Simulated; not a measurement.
# F6Rb2KCr, r2SCAN: a self-consistent calculation at fixed positions

Program: an electronic-structure code (development build), plane waves with its own PAW datasets. The cell is strained, with displaced atoms. It was generated, and needn't be a real material.

## Input

Lengths are in Å, energies in eV and positions fractional. Keys for the starting density, mixing and convergence are left out.

```yaml
crystal:
  lattice:
    - [0.019009, 4.367035, 4.418757]
    - [4.375043, -0.001192, 4.438958]
    - [4.360262, 4.372455, 0.013589]
  atoms:
    - { symbol: F, position: [0.768466, 0.231595, 0.236082] }
    - { symbol: F, position: [0.212541, 0.781158, 0.234692] }
    - { symbol: F, position: [0.217616, 0.781207, 0.776842] }
    - { symbol: F, position: [0.765325, 0.233613, 0.792104] }
    - { symbol: F, position: [0.214585, 0.220071, 0.779462] }
    - { symbol: F, position: [0.769747, 0.764761, 0.233532] }
    - { symbol: Rb, position: [0.242898, 0.250993, 0.245065] }
    - { symbol: Rb, position: [0.731039, 0.738173, 0.766631] }
    - { symbol: K, position: [0.483738, 0.505662, 0.512742] }
    - { symbol: Cr, position: [0.99052, 0.000164, 0.002689] }
kpoints:
  mp_grid: { grid: [4, 4, 4], shift: [0.0, 0.0, 0.0] }
magnetization:
  spin_polarized: false
scf:
  occupations: { method: fermi_dirac, width: 0.0495 }
  lower_state_search: "off"
hamiltonian:
  pseudopotentials: { kind: paw }
  xc: r2scan
basis:
  ecutwfc: 500
```

## Result

- Free energy: -16350.2344 eV per cell, -1635.0234 eV per atom (its zero depends on the PAW datasets)
- Energy extrapolated to zero smearing: -16350.1356 eV per cell
- Valence electrons: 83
- k-points at the start of the run: 36
- Spin: not polarised

Electrons near each atom are the smooth valence density's integral over a sphere (radii in Å: F 0.96, Rb 1.40, K 1.40, Cr 1.40). The spheres may overlap, only waves up to 11 Å⁻¹ are summed, and the values aren't ionic charges.

| Atom | Electrons |
|---|---|
| F 1 | 6.72 |
| F 2 | 6.73 |
| F 3 | 6.74 |
| F 4 | 6.74 |
| F 5 | 6.73 |
| F 6 | 6.72 |
| Rb 7 | 7.45 |
| Rb 8 | 7.45 |
| K 9 | 8.00 |
| Cr 10 | 13.81 |

Long-wave Fourier components of the smooth valence density, as its integral over the cell times exp(-iG·r), in electrons:

| h k l | d, Å | Re | Im |
|---|---|---|---|
| 0 1 0 | 5.075 | 9.86 | 0.14 |
| 1 1 1 | 5.073 | 11.1 | 0.46 |
| 0 0 1 | 5.053 | 11.4 | -0.06 |
| 1 0 0 | 5.044 | 10.6 | 0.30 |
| 1 1 0 | 4.422 | 19.2 | -1.14 |
| 1 0 1 | 4.370 | 19.2 | 0.40 |
| 0 1 1 | 4.358 | 18.8 | -1.51 |
| 1 2 1 | 3.116 | 13.0 | -0.38 |
| 0 1 -1 | 3.111 | 13.1 | -0.36 |
| 2 1 1 | 3.106 | 13.3 | 1.68 |
| 1 0 -1 | 3.092 | 12.7 | 2.54 |
| 1 1 2 | 3.087 | 13.2 | 2.65 |
| 1 -1 0 | 3.084 | 13.1 | -0.43 |
| 1 2 0 | 2.667 | 3.23 | -0.28 |

This state isn't known to be the ground state.
